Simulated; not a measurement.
# PdTe2, a composed functional: a self-consistent calculation at fixed positions

Program: an electronic-structure code (development build), plane waves with its own PAW datasets. The cell matches entry 2004955 of the Crystallography Open Database, at 1.048 times its volume per atom.

## Input

Lengths are in Å, energies in eV and positions fractional. Keys for the starting density, mixing and convergence are left out.

```yaml
crystal:
  lattice:
    - [4.08722706, 0.0, 0.0]
    - [-2.04361353, 3.5396463, 0.0]
    - [0.0, 0.0, 5.19333796]
  atoms:
    - { symbol: Pd, position: [0.0, 0.0, 0.0] }
    - { symbol: Te, position: [0.3333, 0.6667, 0.26628] }
    - { symbol: Te, position: [0.6667, 0.3333, 0.73372] }
kpoints:
  mp_grid: { grid: [5, 5, 4], shift: [0.0, 0.0, 0.5] }
magnetization:
  spin_polarized: false
scf:
  occupations: { method: cold, width: 0.1092 }
  lower_state_search: "off"
hamiltonian:
  pseudopotentials: { kind: paw }
  xc: { exchange: b88, correlation: none }
basis:
  ecutwfc: 420
```

## Result

- Free energy: -20773.3353 eV per cell, -6924.4451 eV per atom (its zero depends on the PAW datasets)
- Energy extrapolated to zero smearing: -20773.3349 eV per cell
- Valence electrons: 50
- k-points at the start of the run: 30
- Spin: not polarised

Electrons near each atom are the smooth valence density's integral over a sphere (radii in Å: Pd 1.40, Te 1.40). The spheres may overlap, only waves up to 11 Å⁻¹ are summed, and the values aren't ionic charges.

| Atom | Electrons |
|---|---|
| Pd 1 | 17.37 |
| Te 2 | 14.08 |
| Te 3 | 14.08 |

Long-wave Fourier components of the smooth valence density, as its integral over the cell times exp(-iG·r), in electrons:

| h k l | d, Å | Re | Im |
|---|---|---|---|
| 0 0 1 | 5.193 | 12.7 | 0.00 |
| 1 0 0 | 3.540 | 2.41 | 0.00 |
| 0 1 0 | 3.540 | 2.41 | 0.00 |
| 1 -1 0 | 3.540 | 2.40 | 0.00 |
| 1 0 1 | 2.925 | -3.46 | 0.00 |
| 1 0 -1 | 2.925 | 28.1 | 0.00 |
| 0 1 1 | 2.925 | 28.1 | 0.00 |
| 0 1 -1 | 2.925 | -3.46 | 0.00 |
| 1 -1 1 | 2.925 | 28.1 | 0.00 |
| 1 -1 -1 | 2.925 | -3.45 | 0.00 |
| 0 0 2 | 2.597 | -5.79 | 0.00 |
| 0 1 2 | 2.094 | 11.8 | 0.00 |
| 0 1 -2 | 2.094 | 16.3 | 0.00 |
| 1 0 2 | 2.094 | 16.3 | 0.00 |

This state isn't known to be the ground state.
